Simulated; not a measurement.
# BiRbS2, PBE: a self-consistent calculation at fixed positions

Program: an electronic-structure code (development build), plane waves with its own PAW datasets. The cell is a known structure type with other elements put in, at an estimated volume. It was generated, and needn't be a real material.

## Input

Lengths are in Å, energies in eV and positions fractional. Keys for the starting density, mixing and convergence are left out.

```yaml
crystal:
  lattice:
    - [2.080952, 3.604309, 0.0]
    - [-2.080952, 3.604309, 0.0]
    - [0.0, -2.402873, 7.422509]
  atoms:
    - { symbol: Bi, position: [0.0, 0.0, 0.0] }
    - { symbol: Rb, position: [0.5, 0.5, 0.5] }
    - { symbol: S, position: [0.73773, 0.73773, 0.21319] }
    - { symbol: S, position: [0.26227, 0.26227, 0.78681] }
kpoints:
  mp_grid: { grid: [5, 5, 3], shift: [0.0, 0.0, 0.5] }
magnetization:
  spin_polarized: false
scf:
  occupations: { method: fermi_dirac, width: 0.0834 }
  lower_state_search: "off"
hamiltonian:
  pseudopotentials: { kind: paw }
  xc: pbe
basis:
  ecutwfc: 420
```

## Result

- Free energy: -17471.0842 eV per cell, -4367.7710 eV per atom (its zero depends on the PAW datasets)
- Energy extrapolated to zero smearing: -17471.0842 eV per cell
- Valence electrons: 36
- k-points at the start of the run: 24
- Spin: not polarised

Electrons near each atom are the smooth valence density's integral over a sphere (radii in Å: Bi 1.40, Rb 1.40, S 1.32). The spheres may overlap, only waves up to 11 Å⁻¹ are summed, and the values aren't ionic charges.

| Atom | Electrons |
|---|---|
| Bi 1 | 12.58 |
| Rb 2 | 7.50 |
| S 3 | 5.27 |
| S 4 | 5.27 |

Long-wave Fourier components of the smooth valence density, as its integral over the cell times exp(-iG·r), in electrons:

| h k l | d, Å | Re | Im |
|---|---|---|---|
| 0 0 1 | 7.423 | 7.92 | 0.00 |
| 0 0 2 | 3.711 | 8.24 | 0.00 |
| 1 1 -1 | 3.558 | 3.56 | 0.00 |
| 0 1 0 | 3.558 | 3.56 | 0.00 |
| 1 0 0 | 3.558 | 3.56 | 0.00 |
| 0 1 -1 | 3.429 | 7.29 | 0.00 |
| 1 0 -1 | 3.429 | 7.29 | 0.00 |
| 1 1 0 | 3.429 | 7.29 | 0.00 |
| 1 1 -2 | 3.026 | 17.3 | 0.00 |
| 0 1 1 | 3.026 | 17.3 | 0.00 |
| 1 0 1 | 3.026 | 17.3 | 0.00 |
| 0 1 -2 | 2.802 | 1.75 | 0.00 |
| 1 0 -2 | 2.802 | 1.75 | 0.00 |
| 1 1 1 | 2.802 | 1.75 | 0.00 |

This state isn't known to be the ground state.
